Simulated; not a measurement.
# Hg7F, r2SCAN: a self-consistent calculation at fixed positions

Program: an electronic-structure code (development build), plane waves with its own PAW datasets. The cell is a crystal's, with a point defect. It was generated, and needn't be a real material.

## Input

Lengths are in Å, energies in eV and positions fractional. Keys for the starting density, mixing and convergence are left out.

```yaml
crystal:
  lattice:
    - [4.468582, 0.035707, -4.395296]
    - [0.027916, 4.424081, -0.007791]
    - [4.418846, 0.020125, 4.345559]
  atoms:
    - { symbol: Hg, position: [0.260277, 0.500077, 0.773685] }
    - { symbol: Hg, position: [0.768647, 0.497217, 0.264123] }
    - { symbol: Hg, position: [0.997195, 0.964279, 0.498988] }
    - { symbol: Hg, position: [0.505799, 0.010821, 0.002622] }
    - { symbol: Hg, position: [0.242662, 0.46902, 0.247714] }
    - { symbol: Hg, position: [0.721144, 0.481617, 0.744252] }
    - { symbol: F, position: [0.023197, 0.954004, 0.005024] }
    - { symbol: Hg, position: [0.500235, 0.999919, 0.492733] }
kpoints:
  mp_grid: { grid: [3, 4, 3], shift: [0.5, 0.5, 0.5] }
magnetization:
  spin_polarized: false
scf:
  occupations: { method: fermi_dirac, width: 0.0307 }
  lower_state_search: "off"
hamiltonian:
  pseudopotentials: { kind: paw }
  xc: r2scan
total_charge: -1
basis:
  ecutwfc: 500
```

## Result

- Free energy: -97588.7243 eV per cell, -12198.5905 eV per atom (its zero depends on the PAW datasets)
- Energy extrapolated to zero smearing: -97588.7195 eV per cell
- Valence electrons: 148
- k-points at the start of the run: 18
- Spin: not polarised

Electrons near each atom are the smooth valence density's integral over a sphere (radii in Å: Hg 1.40, F 0.96). The spheres may overlap, only waves up to 11 Å⁻¹ are summed, and the values aren't ionic charges.

| Atom | Electrons |
|---|---|
| Hg 1 | 18.64 |
| Hg 2 | 18.65 |
| Hg 3 | 18.64 |
| Hg 4 | 18.65 |
| Hg 5 | 18.65 |
| Hg 6 | 18.67 |
| F 7 | 6.66 |
| Hg 8 | 18.69 |

Long-wave Fourier components of the smooth valence density, as its integral over the cell times exp(-iG·r), in electrons:

| h k l | d, Å | Re | Im |
|---|---|---|---|
| 1 0 0 | 6.267 | -12.5 | -0.34 |
| 0 0 1 | 6.197 | -10.2 | -1.55 |
| 1 0 1 | 4.443 | -9.87 | -10.9 |
| 0 1 0 | 4.424 | -9.74 | -0.89 |
| 1 0 -1 | 4.370 | -9.56 | 0.58 |
| 1 1 0 | 3.634 | -8.36 | 6.07 |
| 0 1 1 | 3.611 | -9.97 | -3.62 |
| 1 -1 0 | 3.595 | -6.96 | -5.89 |
| 0 1 -1 | 3.590 | -7.30 | -1.16 |
| 1 1 1 | 3.155 | -7.45 | 12.3 |
| 2 0 0 | 3.133 | -6.16 | -3.25 |
| 1 -1 1 | 3.115 | -7.11 | 5.57 |
| 1 1 -1 | 3.114 | -6.15 | -6.77 |
| 1 -1 -1 | 3.104 | -7.19 | 1.47 |

This state isn't known to be the ground state.
